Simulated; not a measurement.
# Au2SmZn2, PBE: a self-consistent calculation at fixed positions

Program: an electronic-structure code (development build), plane waves with its own PAW datasets. The cell is a known structure type with other elements put in, then strained and with its atoms displaced. It was generated, and needn't be a real material.

## Input

Lengths are in Å, energies in eV and positions fractional. Keys for the starting density, mixing and convergence are left out.

```yaml
crystal:
  lattice:
    - [0.006328, 4.311195, -0.012943]
    - [4.297057, 0.006328, 0.001273]
    - [2.150185, 2.174088, -5.134445]
  atoms:
    - { symbol: Au, position: [0.745632, 0.298589, 0.510669] }
    - { symbol: Au, position: [0.261105, 0.74814, 0.503936] }
    - { symbol: Sm, position: [0.956894, 0.962819, 0.064294] }
    - { symbol: Zn, position: [0.339493, 0.391281, 0.242209] }
    - { symbol: Zn, position: [0.609715, 0.638879, 0.768903] }
kpoints:
  mp_grid: { grid: [5, 5, 4], shift: [0.5, 0.5, 0.0] }
magnetization:
  spin_polarized: false
scf:
  occupations: { method: fermi_dirac }
  lower_state_search: "off"
hamiltonian:
  pseudopotentials: { kind: paw }
  xc: pbe
basis:
  ecutwfc: 420
```

## Result

- Free energy: -41178.4850 eV per cell, -8235.6970 eV per atom (its zero depends on the PAW datasets)
- Energy extrapolated to zero smearing: -41178.0565 eV per cell
- Valence electrons: 78
- k-points at the start of the run: 51
- Spin: not polarised

Electrons near each atom are the smooth valence density's integral over a sphere (radii in Å: Au 1.40, Sm 1.40, Zn 1.40). The spheres may overlap, only waves up to 11 Å⁻¹ are summed, and the values aren't ionic charges.

| Atom | Electrons |
|---|---|
| Au 1 | 18.06 |
| Au 2 | 18.05 |
| Sm 3 | 13.67 |
| Zn 4 | 11.68 |
| Zn 5 | 11.63 |

Long-wave Fourier components of the smooth valence density, as its integral over the cell times exp(-iG·r), in electrons:

| h k l | d, Å | Re | Im |
|---|---|---|---|
| 0 0 1 | 5.128 | -18.6 | -3.55 |
| 1 0 1 | 3.983 | -3.83 | -3.44 |
| 1 0 0 | 3.966 | -3.51 | 0.91 |
| 0 1 0 | 3.964 | -7.57 | 4.49 |
| 0 1 1 | 3.962 | 1.19 | -0.92 |
| 1 1 1 | 3.048 | 2.56 | 6.42 |
| 1 -1 0 | 3.039 | 2.13 | 1.69 |
| 1 0 2 | 2.687 | 14.7 | -3.20 |
| 0 1 -1 | 2.676 | 19.0 | 3.70 |
| 0 1 2 | 2.675 | 11.4 | -4.70 |
| 1 0 -1 | 2.671 | 18.1 | 6.94 |
| 1 1 2 | 2.624 | 30.2 | -7.47 |
| 1 -1 1 | 2.620 | 29.3 | -0.55 |
| 1 1 0 | 2.616 | 25.7 | 0.13 |

This state isn't known to be the ground state.
